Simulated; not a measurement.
# Ti2N2Br2, PBE: a self-consistent calculation at fixed positions

Program: an electronic-structure code (development build), plane waves with its own PAW datasets. The cell is strained, with displaced atoms. It was generated, and needn't be a real material.

## Input

Lengths are in Å, energies in eV and positions fractional. Keys for the starting density, mixing and convergence are left out.

```yaml
crystal:
  lattice:
    - [3.899511, 0.020669, 0.007577]
    - [0.017627, 3.330611, -0.015234]
    - [0.016076, -0.0379, 8.397775]
  atoms:
    - { symbol: Ti, position: [0.005787, 0.479032, 0.083771] }
    - { symbol: Ti, position: [0.494148, 0.995371, 0.915831] }
    - { symbol: "N", position: [0.002586, 0.99945, 0.943967] }
    - { symbol: "N", position: [0.505079, 0.502949, 0.050823] }
    - { symbol: Br, position: [0.021617, 0.975539, 0.333746] }
    - { symbol: Br, position: [0.502185, 0.484437, 0.668189] }
kpoints:
  mp_grid: { grid: [5, 5, 2], shift: [0.5, 0.0, 0.0] }
magnetization:
  spin_polarized: false
scf:
  occupations: { method: fermi_dirac, width: 0.0685 }
  lower_state_search: "off"
hamiltonian:
  pseudopotentials: { kind: paw }
  xc: pbe
basis:
  ecutwfc: 420
```

## Result

- Free energy: -11341.7489 eV per cell, -1890.2915 eV per atom (its zero depends on the PAW datasets)
- Energy extrapolated to zero smearing: -11341.7487 eV per cell
- Valence electrons: 48
- k-points at the start of the run: 26
- Spin: not polarised

Electrons near each atom are the smooth valence density's integral over a sphere (radii in Å: Ti 1.40, N 1.02, Br 1.40). The spheres may overlap, only waves up to 11 Å⁻¹ are summed, and the values aren't ionic charges.

| Atom | Electrons |
|---|---|
| Ti 1 | 11.58 |
| Ti 2 | 11.65 |
| N 3 | 5.02 |
| N 4 | 5.02 |
| Br 5 | 6.06 |
| Br 6 | 6.07 |

Long-wave Fourier components of the smooth valence density, as the integral over the cell of the density times exp(-iG·r), in electrons:

| h k l | d, Å | Re | Im |
|---|---|---|---|
| 0 0 1 | 8.398 | 21.8 | 0.21 |
| 0 0 2 | 4.199 | 10.7 | 0.30 |
| 1 0 0 | 3.899 | -0.04 | -1.07 |
| 1 0 1 | 3.542 | -0.47 | -12.1 |
| 1 0 -1 | 3.531 | 0.35 | 11.6 |
| 0 1 0 | 3.330 | 0.04 | -0.53 |
| 0 1 -1 | 3.106 | -0.11 | -5.11 |
| 0 1 1 | 3.086 | 0.08 | 3.77 |
| 1 0 2 | 2.863 | 0.39 | -3.63 |
| 1 0 -2 | 2.852 | -0.47 | 3.53 |
| 0 0 3 | 2.799 | 8.48 | 0.08 |
| 0 1 -2 | 2.621 | 1.24 | -18.9 |
| 0 1 2 | 2.598 | -1.37 | 18.0 |
| 1 1 0 | 2.546 | -2.59 | -1.00 |

This state isn't known to be the ground state.
